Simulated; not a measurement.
# Tb2O8V2, r2SCAN: a self-consistent calculation at fixed positions

Program: an electronic-structure code (development build), plane waves with its own PAW datasets. The cell matches entry 1526059 of the Crystallography Open Database, at 1.000 times its volume per atom.

## Input

Lengths are in Å, energies in eV and positions fractional. Keys for the starting density, mixing and convergence are left out.

```yaml
crystal:
  lattice:
    - [-3.5890294, 3.5890294, 3.16482865]
    - [3.5890294, -3.5890294, 3.16482865]
    - [3.5890294, 3.5890294, -3.16482865]
  atoms:
    - { symbol: Tb, position: [0.0, 0.0, 0.0] }
    - { symbol: Tb, position: [0.75, 0.25, 0.5] }
    - { symbol: O, position: [0.511, 0.326, 0.185] }
    - { symbol: O, position: [0.076, 0.391, 0.315] }
    - { symbol: O, position: [0.141, 0.326, 0.815] }
    - { symbol: O, position: [0.076, 0.761, 0.685] }
    - { symbol: O, position: [0.239, 0.924, 0.315] }
    - { symbol: O, position: [0.674, 0.489, 0.815] }
    - { symbol: O, position: [0.609, 0.924, 0.685] }
    - { symbol: O, position: [0.674, 0.859, 0.185] }
    - { symbol: V, position: [0.5, 0.5, 0.0] }
    - { symbol: V, position: [0.25, 0.75, 0.5] }
kpoints:
  mp_grid: { grid: [4, 4, 4], shift: [0.0, 0.0, 0.0] }
magnetization:
  spin_polarized: false
scf:
  occupations: { method: fermi_dirac }
  lower_state_search: standard
hamiltonian:
  pseudopotentials: { kind: paw }
  xc: r2scan
basis:
  ecutwfc: 500
```

## Result

- Free energy: -30302.8547 eV per cell, -2525.2379 eV per atom (its zero depends on the PAW datasets)
- Energy extrapolated to zero smearing: -30302.8545 eV per cell
- Valence electrons: 112
- k-points at the start of the run: 36 (the crystal's symmetry wasn't imposed)
- Spin: not polarised

Electrons near each atom are the smooth valence density's integral over a sphere (radii in Å: Tb 1.40, O 0.95, V 1.40). The spheres may overlap, only waves up to 11 Å⁻¹ are summed, and the values aren't ionic charges.

| Atom | Electrons |
|---|---|
| Tb 1 | 16.73 |
| Tb 2 | 16.73 |
| O 3 | 5.75 |
| O 4 | 5.76 |
| O 5 | 5.76 |
| O 6 | 5.76 |
| O 7 | 5.76 |
| O 8 | 5.76 |
| O 9 | 5.75 |
| O 10 | 5.76 |
| V 11 | 14.61 |
| V 12 | 14.61 |

Long-wave Fourier components of the smooth valence density, as its integral over the cell times exp(-iG·r), in electrons:

| h k l | d, Å | Re | Im |
|---|---|---|---|
| 0 1 0 | 4.747 | 3.39 | -3.39 |
| 0 1 -1 | 4.747 | 3.40 | 3.38 |
| 1 0 0 | 4.747 | 3.38 | 3.40 |
| 1 0 -1 | 4.747 | 3.39 | -3.39 |
| 1 -1 -1 | 3.589 | 50.3 | 0.00 |
| 1 -1 1 | 3.589 | 50.3 | 0.04 |
| 0 1 1 | 2.863 | -4.02 | -4.00 |
| 0 1 -2 | 2.863 | -4.02 | 3.99 |
| 1 0 1 | 2.863 | -3.99 | 4.02 |
| 1 0 -2 | 2.863 | -4.00 | -4.02 |
| 1 -2 0 | 2.863 | -4.00 | 4.02 |
| 1 -2 1 | 2.863 | -4.02 | -3.99 |
| 2 -1 0 | 2.863 | -3.99 | 4.02 |
| 2 -1 -1 | 2.863 | -4.02 | -4.00 |

This state isn't known to be the ground state.
